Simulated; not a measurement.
# In2Tl2Se4, r2SCAN50: a self-consistent calculation at fixed positions

Program: an electronic-structure code (development build), plane waves with its own PAW datasets. The cell is strained, with displaced atoms. It was generated, and needn't be a real material.

## Input

Lengths are in Å, energies in eV and positions fractional. Keys for the starting density, mixing and convergence are left out.

```yaml
crystal:
  lattice:
    - [-4.121958, 3.99865, 3.72636]
    - [4.018563, -3.914087, 3.504692]
    - [4.08017, 3.872299, -3.626631]
  atoms:
    - { symbol: In, position: [0.753958, 0.25249, 0.501953] }
    - { symbol: In, position: [0.250416, 0.746239, 0.50144] }
    - { symbol: Tl, position: [0.239942, 0.23873, 0.993909] }
    - { symbol: Tl, position: [0.757298, 0.758369, 0.016337] }
    - { symbol: Se, position: [0.672906, 0.179746, 0.834495] }
    - { symbol: Se, position: [0.169324, 0.320025, 0.495685] }
    - { symbol: Se, position: [0.330078, 0.822281, 0.153111] }
    - { symbol: Se, position: [0.826845, 0.671431, 0.500852] }
kpoints:
  mp_grid: { grid: [2, 2, 2], shift: [0, 0, 0] }
magnetization:
  spin_polarized: false
scf:
  occupations: { method: fermi_dirac, width: 0.067 }
hamiltonian:
  pseudopotentials: { kind: paw }
  xc: r2scan50
basis:
  ecutwfc: 500
```

## Result

The hybrid ran on the mesh above. Its free energy and density were then corrected to a 4×4×3 mesh, by adding the change that an r2SCAN run showed between the two meshes.

- Free energy: -56042.1075 eV per cell, -7005.2634 eV per atom (its zero depends on the PAW datasets)
- Valence electrons: 116
- k-points at the start of the run: 8
- Spin: not polarised

Electrons near each atom are the smooth valence density's integral over a sphere (radii in Å: In 1.40, Tl 1.40, Se 1.40). The spheres may overlap, only waves up to 11 Å⁻¹ are summed, and the values aren't ionic charges.

| Atom | Electrons |
|---|---|
| In 1 | 11.39 |
| In 2 | 11.33 |
| Tl 3 | 11.12 |
| Tl 4 | 11.13 |
| Se 5 | 15.03 |
| Se 6 | 15.00 |
| Se 7 | 15.00 |
| Se 8 | 15.00 |

Long-wave Fourier components of the smooth valence density, as the integral over the cell of the density times exp(-iG·r), in electrons:

| h k l | d, Å | Re | Im |
|---|---|---|---|
| 1 -1 0 | 5.671 | -12.5 | 0.21 |
| 0 0 1 | 5.615 | -13.5 | -0.16 |
| 1 0 -1 | 5.471 | 0.18 | -0.70 |
| 1 0 0 | 5.388 | 1.37 | 0.30 |
| 0 1 0 | 5.315 | 0.37 | -0.41 |
| 0 1 -1 | 5.260 | -1.49 | 0.88 |
| 1 -1 -1 | 4.048 | 6.52 | 1.42 |
| 1 -1 1 | 3.934 | 8.94 | -1.46 |
| 1 1 -1 | 3.614 | 15.3 | -1.48 |
| 2 -1 -1 | 3.282 | -33.5 | 0.83 |
| 2 -1 0 | 3.233 | 35.2 | -0.21 |
| 1 0 -2 | 3.231 | 31.8 | -2.19 |
| 0 1 1 | 3.193 | 34.7 | 1.07 |
| 1 -2 0 | 3.186 | -29.9 | 0.88 |

This state isn't known to be the ground state.
